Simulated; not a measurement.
# Cu2Sc2O4, r2SCAN: a self-consistent calculation at fixed positions

Program: an electronic-structure code (development build), plane waves with its own PAW datasets. The cell matches entry 4000162 of the Crystallography Open Database, at 0.983 times its volume per atom.

## Input

Lengths are in Å, energies in eV and positions fractional. Keys for the starting density, mixing and convergence are left out.

```yaml
crystal:
  lattice:
    - [3.20012424, 0.0, 0.0]
    - [-1.60006212, 2.77138595, 0.0]
    - [0.0, 0.0, 11.34094118]
  atoms:
    - { symbol: Cu, position: [0.3333, 0.6667, 0.25] }
    - { symbol: Cu, position: [0.6666, 0.3333, 0.75] }
    - { symbol: Sc, position: [0.0, 0.0, 0.0] }
    - { symbol: Sc, position: [0.0, 0.0, 0.5] }
    - { symbol: O, position: [0.3333, 0.6667, 0.08953] }
    - { symbol: O, position: [0.6666, 0.3333, 0.58953] }
    - { symbol: O, position: [0.3333, 0.6667, 0.41047] }
    - { symbol: O, position: [0.6667, 0.3334, 0.91047] }
kpoints:
  mp_grid: { grid: [6, 6, 2], shift: [0.0, 0.0, 0.5] }
magnetization:
  spin_polarized: false
scf:
  occupations: { method: fermi_dirac }
hamiltonian:
  pseudopotentials: { kind: paw }
  xc: r2scan
basis:
  ecutwfc: 500
```

## Result

- Free energy: -19828.3575 eV per cell, -2478.5447 eV per atom (its zero depends on the PAW datasets)
- Energy extrapolated to zero smearing: -19828.3575 eV per cell
- Valence electrons: 84
- k-points at the start of the run: 36
- Spin: not polarised

Electrons near each atom are the smooth valence density's integral over a sphere (radii in Å: Cu 1.40, Sc 1.40, O 0.95). The spheres may overlap, only waves up to 11 Å⁻¹ are summed, and the values aren't ionic charges.

| Atom | Electrons |
|---|---|
| Cu 1 | 19.07 |
| Cu 2 | 19.07 |
| Sc 3 | 9.99 |
| Sc 4 | 9.99 |
| O 5 | 5.83 |
| O 6 | 5.83 |
| O 7 | 5.83 |
| O 8 | 5.83 |

Long-wave Fourier components of the smooth valence density, as its integral over the cell times exp(-iG·r), in electrons:

| h k l | d, Å | Re | Im |
|---|---|---|---|
| 0 0 2 | 5.670 | -7.15 | 0.00 |
| 0 0 4 | 2.835 | 29.6 | 0.00 |
| 1 0 0 | 2.771 | -10.9 | -0.01 |
| 1 -1 0 | 2.771 | -10.9 | -0.01 |
| 0 1 0 | 2.771 | -10.9 | 0.00 |
| 1 0 1 | 2.692 | -31.6 | -0.01 |
| 1 0 -1 | 2.692 | 31.6 | 0.01 |
| 1 -1 1 | 2.692 | 31.6 | 0.01 |
| 1 -1 -1 | 2.692 | -31.6 | -0.01 |
| 0 1 1 | 2.692 | 31.6 | 0.00 |
| 0 1 -1 | 2.692 | -31.6 | 0.00 |
| 1 0 2 | 2.490 | 20.4 | 0.01 |
| 1 0 -2 | 2.490 | 20.4 | 0.00 |
| 1 -1 2 | 2.490 | 20.4 | 0.00 |

This state isn't known to be the ground state.
